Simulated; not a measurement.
# RbHg4P3, PBE: a self-consistent calculation at fixed positions

Program: an electronic-structure code (development build), plane waves with its own PAW datasets. The cell is a known structure type with other elements put in, then strained and with its atoms displaced. It was generated, and needn't be a real material.

## Input

Lengths are in Å, energies in eV and positions fractional. Keys for the starting density, mixing and convergence are left out.

```yaml
crystal:
  lattice:
    - [4.49335, -0.000193, -0.00193]
    - [-0.000193, 4.489783, 0.001972]
    - [-0.004788, 0.004891, 11.132904]
  atoms:
    - { symbol: Rb, position: [0.977515, 0.982659, 0.503521] }
    - { symbol: Hg, position: [0.986095, 0.498875, 0.162562] }
    - { symbol: Hg, position: [0.536162, 0.982154, 0.171568] }
    - { symbol: Hg, position: [0.009276, 0.486299, 0.845043] }
    - { symbol: Hg, position: [0.486022, 0.000586, 0.836981] }
    - { symbol: P, position: [0.476219, 0.480351, 0.264589] }
    - { symbol: P, position: [0.511524, 0.512568, 0.716219] }
    - { symbol: P, position: [0.987361, 0.000686, 0.995391] }
kpoints:
  mp_grid: { grid: [4, 4, 2], shift: [0.0, 0.5, 0.0] }
magnetization:
  spin_polarized: false
scf:
  occupations: { method: fermi_dirac }
  lower_state_search: "off"
hamiltonian:
  pseudopotentials: { kind: paw }
  xc: pbe
basis:
  ecutwfc: 420
```

## Result

- Free energy: -60786.7727 eV per cell, -7598.3466 eV per atom (its zero depends on the PAW datasets)
- Energy extrapolated to zero smearing: -60786.7453 eV per cell
- Valence electrons: 104
- k-points at the start of the run: 16
- Spin: not polarised

Electrons near each atom are the smooth valence density's integral over a sphere (radii in Å: Rb 1.40, Hg 1.40, P 1.39). The spheres may overlap, only waves up to 11 Å⁻¹ are summed, and the values aren't ionic charges.

| Atom | Electrons |
|---|---|
| Rb 1 | 7.43 |
| Hg 2 | 18.66 |
| Hg 3 | 18.67 |
| Hg 4 | 18.58 |
| Hg 5 | 18.59 |
| P 6 | 4.59 |
| P 7 | 4.36 |
| P 8 | 4.28 |

Long-wave Fourier components of the smooth valence density, as its integral over the cell times exp(-iG·r), in electrons:

| h k l | d, Å | Re | Im |
|---|---|---|---|
| 0 0 1 | 11.133 | 34.9 | -0.74 |
| 0 0 2 | 5.566 | -28.1 | 0.65 |
| 1 0 0 | 4.493 | 3.04 | 3.50 |
| 0 1 0 | 4.490 | 2.62 | 0.74 |
| 1 0 -1 | 4.168 | -5.51 | 0.60 |
| 1 0 1 | 4.165 | 5.28 | 0.53 |
| 0 1 1 | 4.165 | -1.20 | -0.29 |
| 0 1 -1 | 4.163 | -5.08 | -1.05 |
| 0 0 3 | 3.711 | -57.7 | 5.38 |
| 1 0 -2 | 3.498 | 8.38 | -0.36 |
| 0 1 2 | 3.496 | 11.6 | 1.06 |
| 1 0 2 | 3.495 | 19.7 | -0.36 |
| 0 1 -2 | 3.493 | 6.49 | -0.48 |
| 1 -1 0 | 3.176 | -40.8 | 4.37 |

This state isn't known to be the ground state.
